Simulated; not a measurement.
# Ba2CaOsO6, PBE0: a self-consistent calculation at fixed positions

Program: an electronic-structure code (development build), plane waves with its own PAW datasets. The cell is strained, with displaced atoms. It was generated, and needn't be a real material.

## Input

Lengths are in Å, energies in eV and positions fractional. Keys for the starting density, mixing and convergence are left out.

```yaml
crystal:
  lattice:
    - [-0.062891, 4.251057, 4.250562]
    - [4.09887, -0.073602, 4.261274]
    - [4.093184, 4.256083, -0.067917]
  atoms:
    - { symbol: Ba, position: [0.263976, 0.255615, 0.239849] }
    - { symbol: Ba, position: [0.733474, 0.743757, 0.767784] }
    - { symbol: Ca, position: [0.521904, 0.475638, 0.506529] }
    - { symbol: Os, position: [0.999553, 0.974333, 0.015495] }
    - { symbol: O, position: [0.734247, 0.236263, 0.249111] }
    - { symbol: O, position: [0.203719, 0.796555, 0.254752] }
    - { symbol: O, position: [0.242118, 0.756899, 0.767323] }
    - { symbol: O, position: [0.75204, 0.243817, 0.760405] }
    - { symbol: O, position: [0.240252, 0.223875, 0.772225] }
    - { symbol: O, position: [0.759454, 0.777781, 0.207809] }
kpoints:
  mp_grid: { grid: [2, 2, 2], shift: [0, 0, 0] }
magnetization:
  spin_polarized: false
scf:
  occupations: { method: fermi_dirac }
hamiltonian:
  pseudopotentials: { kind: paw }
  xc: pbe0
basis:
  ecutwfc: 420
```

## Result

The hybrid ran on the mesh above. Its free energy and density were then corrected to a 4×4×4 mesh, by adding the change that a PBE run showed between the two meshes.

- Free energy: -28516.9513 eV per cell, -2851.6951 eV per atom (its zero depends on the PAW datasets)
- Valence electrons: 82
- k-points at the start of the run: 8
- Spin: not polarised

Electrons near each atom are the smooth valence density's integral over a sphere (radii in Å: Ba 1.40, Ca 1.40, Os 1.40, O 0.95). The spheres may overlap, only waves up to 11 Å⁻¹ are summed, and the values aren't ionic charges.

| Atom | Electrons |
|---|---|
| Ba 1 | 7.33 |
| Ba 2 | 7.32 |
| Ca 3 | 8.96 |
| Os 4 | 15.23 |
| O 5 | 5.70 |
| O 6 | 5.68 |
| O 7 | 5.70 |
| O 8 | 5.66 |
| O 9 | 5.64 |
| O 10 | 5.73 |

Long-wave Fourier components of the smooth valence density, as its integral over the cell times exp(-iG·r), in electrons:

| h k l | d, Å | Re | Im |
|---|---|---|---|
| 0 1 0 | 4.922 | 8.48 | 0.34 |
| 0 0 1 | 4.913 | 8.75 | -0.69 |
| 1 0 0 | 4.909 | 5.50 | 1.35 |
| 1 1 1 | 4.810 | 7.06 | 1.03 |
| 1 0 1 | 4.289 | 18.0 | -2.24 |
| 1 1 0 | 4.289 | 18.3 | 3.06 |
| 0 1 1 | 4.127 | 17.8 | 0.86 |
| 0 1 -1 | 3.061 | 13.0 | 5.57 |
| 2 1 1 | 3.005 | 12.0 | -0.78 |
| 1 -1 0 | 2.999 | 12.4 | -5.70 |
| 1 0 -1 | 2.994 | 12.0 | 1.59 |
| 1 2 1 | 2.954 | 11.8 | 0.09 |
| 1 1 2 | 2.950 | 12.0 | 0.99 |
| 1 -1 1 | 2.599 | 2.33 | -0.75 |

This state isn't known to be the ground state.
